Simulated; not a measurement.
# H4Hg4, PBE: a self-consistent calculation at fixed positions

Program: an electronic-structure code (development build), plane waves with its own PAW datasets. The cell is a crystal's, with a point defect. It was generated, and needn't be a real material.

## Input

Lengths are in Å, energies in eV and positions fractional. Keys for the starting density, mixing and convergence are left out.

```yaml
crystal:
  lattice:
    - [6.046699, 2.965682, -0.010578]
    - [-0.188548, 6.308461, 0.031288]
    - [-0.013111, 0.015644, 3.120649]
  atoms:
    - { symbol: H, position: [0.237468, 0.131155, 0.402295] }
    - { symbol: H, position: [0.28642, 0.63843, 0.473196] }
    - { symbol: Hg, position: [0.725791, 0.38696, 0.484084] }
    - { symbol: H, position: [0.748133, 0.895375, 0.461166] }
    - { symbol: Hg, position: [0.013586, 0.954486, 0.008326] }
    - { symbol: Hg, position: [0.003964, 0.511557, 0.07044] }
    - { symbol: Hg, position: [0.500951, 0.261839, 0.962426] }
    - { symbol: H, position: [0.492238, 0.75577, 0.005562] }
kpoints:
  mp_grid: { grid: [3, 3, 6], shift: [0.5, 0.0, 0.0] }
magnetization:
  spin_polarized: false
scf:
  occupations: { method: fermi_dirac }
  lower_state_search: "off"
hamiltonian:
  pseudopotentials: { kind: paw }
  xc: pbe
basis:
  ecutwfc: 420
```

## Result

- Free energy: -55308.6522 eV per cell, -6913.5815 eV per atom (its zero depends on the PAW datasets)
- Energy extrapolated to zero smearing: -55308.5934 eV per cell
- Valence electrons: 84
- k-points at the start of the run: 28
- Spin: not polarised

Electrons near each atom are the smooth valence density's integral over a sphere (radii in Å: H 0.66, Hg 1.40). The spheres may overlap, only waves up to 11 Å⁻¹ are summed, and the values aren't ionic charges.

| Atom | Electrons |
|---|---|
| H 1 | 0.49 |
| H 2 | 0.49 |
| Hg 3 | 18.82 |
| H 4 | 0.50 |
| Hg 5 | 18.50 |
| Hg 6 | 18.59 |
| Hg 7 | 18.69 |
| H 8 | 0.47 |

Long-wave Fourier components of the smooth valence density, as its integral over the cell times exp(-iG·r), in electrons:

| h k l | d, Å | Re | Im |
|---|---|---|---|
| 1 0 0 | 6.133 | 13.8 | 14.6 |
| 0 1 0 | 5.747 | -14.3 | -20.9 |
| 1 1 0 | 5.471 | 13.7 | 10.5 |
| 1 -1 0 | 3.528 | -6.91 | -30.2 |
| 2 1 0 | 3.338 | 4.93 | 1.24 |
| 1 2 0 | 3.150 | 22.8 | 2.18 |
| 0 0 1 | 3.120 | 23.0 | -5.16 |
| 2 0 0 | 3.066 | 24.5 | -6.48 |
| 0 2 0 | 2.873 | 11.3 | 17.9 |
| 1 0 -1 | 2.790 | 11.5 | -4.04 |
| 1 0 1 | 2.772 | 12.7 | -20.2 |
| 0 1 1 | 2.757 | 10.5 | 5.18 |
| 2 2 0 | 2.735 | 11.9 | -6.64 |
| 0 1 -1 | 2.728 | 5.65 | -4.26 |

This state isn't known to be the ground state.
